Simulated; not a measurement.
# O, a composed functional: a self-consistent calculation at fixed positions

Program: an electronic-structure code (development build), plane waves with its own PAW datasets. The system is an isolated atom, molecule or cluster in a periodic box.

## Input

Lengths are in Å, energies in eV and positions fractional. Keys for the starting density, mixing and convergence are left out.

```yaml
crystal:
  lattice:
    - [10.419865, 0.0, 0.0]
    - [0.0, 11.165492, 0.0]
    - [0.0, 0.0, 9.225666]
  atoms:
    - { symbol: O, position: [0.778451, 0.174476, 0.222136] }
kpoints:
  mp_grid: { grid: [1, 1, 1], shift: [0.0, 0.0, 0.0] }
magnetization:
  spin_polarized: false
scf:
  occupations: { method: fermi_dirac }
  lower_state_search: "off"
hamiltonian:
  pseudopotentials: { kind: paw }
  xc: { exchange: { rpw86: 0.59, pbe: 0.41 }, correlation: pbe }
basis:
  ecutwfc: 420
```

## Result

- Free energy: -563.8092 eV per cell, -563.8092 eV per atom (its zero depends on the PAW datasets)
- Energy extrapolated to zero smearing: -563.6183 eV per cell
- Valence electrons: 6
- k-points at the start of the run: 1
- Spin: not polarised

Electrons near each atom are the smooth valence density's integral over a sphere (radii in Å: O 0.95). The spheres may overlap, only waves up to 11 Å⁻¹ are summed, and the values aren't ionic charges.

| Atom | Electrons |
|---|---|
| O 1 | 5.00 |

Long-wave Fourier components of the smooth valence density, as its integral over the cell times exp(-iG·r), in electrons:

| h k l | d, Å | Re | Im |
|---|---|---|---|
| 0 1 0 | 11.165 | 2.66 | -5.19 |
| 1 0 0 | 10.420 | 1.03 | 5.71 |
| 0 0 1 | 9.226 | 1.00 | -5.67 |
| 1 1 0 | 7.618 | 5.40 | 1.65 |
| 1 -1 0 | 7.618 | -4.48 | 3.43 |
| 0 1 1 | 7.112 | -4.45 | -3.39 |
| 0 1 -1 | 7.112 | 5.35 | 1.65 |
| 1 0 1 | 6.907 | 5.57 | -0.02 |
| 1 0 -1 | 6.907 | -5.23 | 1.93 |
| 1 1 1 | 5.874 | 2.46 | -4.83 |
| 1 1 -1 | 5.874 | -0.65 | 5.38 |
| 1 -1 1 | 5.874 | 2.49 | 4.81 |
| 1 -1 -1 | 5.874 | -3.99 | -3.67 |
| 0 2 0 | 5.583 | -3.12 | -4.36 |

This state isn't known to be the ground state.
